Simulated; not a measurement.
# Ho2Au2Ge2, PBE: a self-consistent calculation at fixed positions

Program: an electronic-structure code (development build), plane waves with its own PAW datasets. The cell is disordered. It was generated, and needn't be a real material.

## Input

Lengths are in Å, energies in eV and positions fractional. Keys for the starting density, mixing and convergence are left out.

```yaml
crystal:
  lattice:
    - [5.604626, 0.14398, 0.266879]
    - [-0.605201, 4.58875, -0.648832]
    - [0.223157, -0.298685, 4.768823]
  atoms:
    - { symbol: Ho, position: [0.262257, 0.618723, 0.110671] }
    - { symbol: Ho, position: [0.750727, 0.304441, 0.92218] }
    - { symbol: Au, position: [0.605653, 0.721454, 0.663457] }
    - { symbol: Au, position: [0.741857, 0.87595, 0.223556] }
    - { symbol: Ge, position: [0.17578, 0.031613, 0.802502] }
    - { symbol: Ge, position: [0.052812, 0.232172, 0.434615] }
kpoints:
  mp_grid: { grid: [3, 4, 4], shift: [0.0, 0.0, 0.0] }
magnetization:
  spin_polarized: false
scf:
  occupations: { method: fermi_dirac }
  lower_state_search: "off"
hamiltonian:
  pseudopotentials: { kind: paw }
  xc: pbe
basis:
  ecutwfc: 420
```

## Result

- Free energy: -57522.7610 eV per cell, -9587.1268 eV per atom (its zero depends on the PAW datasets)
- Energy extrapolated to zero smearing: -57522.1272 eV per cell
- Valence electrons: 108
- k-points at the start of the run: 26
- Spin: not polarised

Electrons near each atom are the smooth valence density's integral over a sphere (radii in Å: Ho 1.40, Au 1.40, Ge 1.40). The spheres may overlap, only waves up to 11 Å⁻¹ are summed, and the values aren't ionic charges.

| Atom | Electrons |
|---|---|
| Ho 1 | 19.15 |
| Ho 2 | 19.28 |
| Au 3 | 18.13 |
| Au 4 | 18.27 |
| Ge 5 | 13.07 |
| Ge 6 | 13.24 |

Long-wave Fourier components of the smooth valence density, as its integral over the cell times exp(-iG·r), in electrons:

| h k l | d, Å | Re | Im |
|---|---|---|---|
| 1 0 0 | 5.564 | 2.20 | 11.4 |
| 0 0 1 | 4.669 | 15.8 | 1.59 |
| 0 1 0 | 4.553 | 2.73 | 7.33 |
| 1 0 1 | 3.710 | -6.32 | -7.42 |
| 1 -1 0 | 3.699 | 6.55 | 27.6 |
| 0 1 -1 | 3.639 | -17.0 | -3.61 |
| 1 0 -1 | 3.457 | -0.09 | 6.72 |
| 1 1 0 | 3.372 | 9.43 | -17.8 |
| 1 -1 1 | 3.247 | -1.44 | -5.89 |
| 0 1 1 | 2.979 | 0.99 | 2.26 |
| 1 1 -1 | 2.878 | -6.38 | 8.14 |
| 2 0 0 | 2.782 | -32.0 | -22.7 |
| 1 -1 -1 | 2.644 | -40.5 | -11.0 |
| 1 1 1 | 2.609 | 47.2 | 19.7 |

This state isn't known to be the ground state.
